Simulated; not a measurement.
# B3Be2Yb2, PBE +U: a self-consistent calculation at fixed positions

Program: an electronic-structure code (development build), plane waves with its own PAW datasets. The cell is a known structure type with other elements put in, at an estimated volume. It was generated, and needn't be a real material.

## Input

Lengths are in Å, energies in eV and positions fractional. Keys for the starting density, mixing and convergence are left out.

```yaml
crystal:
  lattice:
    - [3.33645313, 0.0, 0.0]
    - [1.66822656, -6.74394764, 0.0]
    - [0.0, 0.0, -3.55790405]
  atoms:
    - { symbol: B, position: [0.0, 0.0, 0.0] }
    - { symbol: Be, position: [0.1048, 0.7904, 0.0] }
    - { symbol: Be, position: [0.8952, 0.2096, 0.0] }
    - { symbol: B, position: [0.2175, 0.565, 0.0] }
    - { symbol: B, position: [0.7825, 0.435, 0.0] }
    - { symbol: Yb, position: [0.36452, 0.27096, 0.5], spin: 1.0 }
    - { symbol: Yb, position: [0.63548, 0.72904, 0.5], spin: 1.0 }
kpoints:
  mp_grid: { grid: [6, 3, 5], shift: [0.0, 0.0, 0.5] }
magnetization:
  spin_polarized: true
scf:
  occupations: { method: cold, width: 0.0261 }
hamiltonian:
  pseudopotentials: { kind: paw }
  xc: pbe
  hubbard:
    projectors: all-electron-ortho-atomic
    sites: [{ species: Yb, l: f, u_eff: 2.85 }]
basis:
  ecutwfc: 420
```

## Result

- Free energy: -28235.1127 eV per cell, -4033.5875 eV per atom (its zero depends on the PAW datasets)
- Energy extrapolated to zero smearing: -28235.1127 eV per cell
- Valence electrons: 61
- k-points at the start of the run: 30
- Spin: collinear
- Total spin moment of the cell: about 0.1 μB

Electrons near each atom are the smooth valence density's integral over a sphere (radii in Å: B 1.15, Be 1.31, Yb 1.40). The spheres may overlap, only waves up to 11 Å⁻¹ are summed, and the values aren't ionic charges. The spin moments are the program's own, from other spheres that don't overlap.

| Atom | Electrons | Spin moment, μB |
|---|---|---|
| B 1 | 3.26 | 0.01 |
| Be 2 | 3.66 | 0.00 |
| Be 3 | 3.66 | 0.00 |
| B 4 | 3.19 | 0.00 |
| B 5 | 3.19 | 0.00 |
| Yb 6 | 22.35 | 0.03 |
| Yb 7 | 22.35 | 0.03 |

Long-wave Fourier components of the smooth valence density, as its integral over the cell times exp(-iG·r), in electrons:

| h k l | d, Å | Re | Im |
|---|---|---|---|
| 0 1 0 | 6.744 | -7.10 | 0.00 |
| 0 0 1 | 3.558 | -28.6 | 0.00 |
| 0 2 0 | 3.372 | -31.5 | 0.00 |
| 1 0 0 | 3.239 | -18.8 | 0.00 |
| 1 1 0 | 3.239 | -18.8 | 0.00 |
| 0 1 1 | 3.147 | 3.69 | 0.00 |
| 0 1 -1 | 3.147 | 3.69 | 0.00 |
| 1 2 0 | 2.679 | 24.8 | 0.00 |
| 1 -1 0 | 2.679 | 24.8 | 0.00 |
| 0 2 1 | 2.447 | 29.3 | 0.00 |
| 0 2 -1 | 2.447 | 29.3 | 0.00 |
| 1 0 1 | 2.395 | 20.5 | 0.00 |
| 1 0 -1 | 2.395 | 20.5 | 0.00 |
| 1 1 1 | 2.395 | 20.5 | 0.00 |

This state isn't known to be the ground state.
